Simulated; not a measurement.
# Ca3V2O8, PBE: a self-consistent calculation at fixed positions

Program: an electronic-structure code (development build), plane waves with its own PAW datasets. The cell is strained, with displaced atoms. It was generated, and needn't be a real material.

## Input

Lengths are in Å, energies in eV and positions fractional. Keys for the starting density, mixing and convergence are left out.

```yaml
crystal:
  lattice:
    - [4.90520371, 2.73801542, -0.03256708]
    - [4.87182375, -2.67859179, -0.03838174]
    - [3.28589806, 0.01294373, -6.21822689]
  atoms:
    - { symbol: Ca, position: [0.9919827, 0.00105593, 0.99932612] }
    - { symbol: Ca, position: [0.79369779, 0.7981302, 0.60533446] }
    - { symbol: Ca, position: [0.20030751, 0.20087047, 0.40090979] }
    - { symbol: V, position: [0.59715747, 0.59326331, 0.22161693] }
    - { symbol: V, position: [0.40635615, 0.40951803, 0.77855467] }
    - { symbol: O, position: [0.73195287, 0.73706008, 0.28871472] }
    - { symbol: O, position: [0.26335512, 0.26806039, 0.71191981] }
    - { symbol: O, position: [0.67108553, 0.68632992, 0.95440213] }
    - { symbol: O, position: [0.31670392, 0.33276953, 0.04496802] }
    - { symbol: O, position: [0.78799483, 0.24325844, 0.69142045] }
    - { symbol: O, position: [0.74830114, 0.21942174, 0.30284671] }
    - { symbol: O, position: [0.21868824, 0.75676687, 0.29930973] }
    - { symbol: O, position: [0.25403344, 0.78190876, 0.68807475] }
kpoints:
  mp_grid: { grid: [4, 4, 3], shift: [0.0, 0.5, 0.0] }
magnetization:
  spin_polarized: false
scf:
  occupations: { method: fermi_dirac }
  lower_state_search: "off"
hamiltonian:
  pseudopotentials: { kind: paw }
  xc: pbe
basis:
  ecutwfc: 420
```

## Result

- Free energy: -15831.3026 eV per cell, -1217.7925 eV per atom (its zero depends on the PAW datasets)
- Energy extrapolated to zero smearing: -15831.3026 eV per cell
- Valence electrons: 104
- k-points at the start of the run: 24
- Spin: not polarised

Electrons near each atom are the smooth valence density's integral over a sphere (radii in Å: Ca 1.40, V 1.40, O 0.95). The spheres may overlap, only waves up to 11 Å⁻¹ are summed, and the values aren't ionic charges.

| Atom | Electrons |
|---|---|
| Ca 1 | 8.45 |
| Ca 2 | 8.51 |
| Ca 3 | 8.52 |
| V 4 | 15.29 |
| V 5 | 15.16 |
| O 6 | 5.80 |
| O 7 | 5.77 |
| O 8 | 5.77 |
| O 9 | 5.77 |
| O 10 | 5.72 |
| O 11 | 5.75 |
| O 12 | 5.71 |
| O 13 | 5.75 |

Long-wave Fourier components of the smooth valence density, as its integral over the cell times exp(-iG·r), in electrons:

| h k l | d, Å | Re | Im |
|---|---|---|---|
| 0 0 1 | 6.194 | -0.55 | 0.08 |
| 1 1 1 | 4.741 | -11.9 | 0.74 |
| 1 0 0 | 4.609 | -8.99 | 0.39 |
| 0 1 0 | 4.560 | -8.62 | 0.41 |
| 1 1 0 | 4.305 | 7.07 | -0.29 |
| 1 0 1 | 4.245 | 6.51 | 0.28 |
| 0 1 1 | 4.216 | 5.96 | 0.37 |
| 1 1 2 | 3.387 | -10.6 | -0.24 |
| 1 0 -1 | 3.320 | -13.5 | 0.27 |
| 0 1 -1 | 3.296 | -13.6 | 0.37 |
| 0 0 2 | 3.097 | -21.2 | -0.81 |
| 1 1 -1 | 2.942 | 19.6 | 0.96 |
| 1 0 2 | 2.935 | 19.4 | -0.58 |
| 0 1 2 | 2.929 | 19.8 | -0.15 |

This state isn't known to be the ground state.
